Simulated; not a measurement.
# GeRh, a composed functional: a self-consistent calculation at fixed positions

Program: an electronic-structure code (development build), plane waves with its own PAW datasets. The cell is a known structure type with other elements put in, then strained and with its atoms displaced. It was generated, and needn't be a real material.

## Input

Lengths are in Å, energies in eV and positions fractional. Keys for the starting density, mixing and convergence are left out.

```yaml
crystal:
  lattice:
    - [2.944345, -0.005279, -0.011042]
    - [-0.005279, 3.000953, -0.037586]
    - [-0.011042, -0.037586, 2.976202]
  atoms:
    - { symbol: Ge, position: [0.514661, 0.493685, 0.502793] }
    - { symbol: Rh, position: [0.943856, 5.4e-05, 0.026022] }
kpoints:
  mp_grid: { grid: [6, 6, 6], shift: [0.5, 0.5, 0.0] }
magnetization:
  spin_polarized: false
scf:
  occupations: { method: fermi_dirac }
  lower_state_search: "off"
hamiltonian:
  pseudopotentials: { kind: paw }
  xc:
    exchange: { pbe: { weight: 1.0, kappa: 0.877, mu: 0.1551 } }
    correlation: pbe
basis:
  ecutwfc: 420
```

## Result

- Free energy: -10620.0883 eV per cell, -5310.0442 eV per atom (its zero depends on the PAW datasets)
- Energy extrapolated to zero smearing: -10620.0566 eV per cell
- Valence electrons: 31
- k-points at the start of the run: 108
- Spin: not polarised

Electrons near each atom are the smooth valence density's integral over a sphere (radii in Å: Ge 1.40, Rh 1.40). The spheres may overlap, only waves up to 11 Å⁻¹ are summed, and the values aren't ionic charges.

| Atom | Electrons |
|---|---|
| Ge 1 | 13.49 |
| Rh 2 | 16.68 |

Long-wave Fourier components of the smooth valence density, as its integral over the cell times exp(-iG·r), in electrons:

| h k l | d, Å | Re | Im |
|---|---|---|---|
| 0 1 0 | 3.000 | 1.10 | -0.39 |
| 0 0 1 | 2.975 | 0.92 | -1.58 |
| 1 0 0 | 2.944 | 0.41 | 4.58 |
| 0 1 -1 | 2.140 | 14.9 | 1.64 |
| 1 -1 0 | 2.105 | 14.2 | 1.50 |
| 1 0 -1 | 2.101 | 13.8 | 2.99 |
| 1 1 0 | 2.098 | 14.2 | 2.08 |
| 0 1 1 | 2.087 | 14.5 | -0.99 |
| 1 0 1 | 2.085 | 14.4 | 0.52 |
| 1 1 -1 | 1.733 | -1.94 | 2.79 |
| 1 -1 1 | 1.729 | -1.30 | 1.93 |
| 1 -1 -1 | 1.709 | -1.94 | 3.21 |
| 1 1 1 | 1.696 | -1.42 | 1.37 |
| 0 2 0 | 1.500 | 9.36 | 0.44 |

This state isn't known to be the ground state.
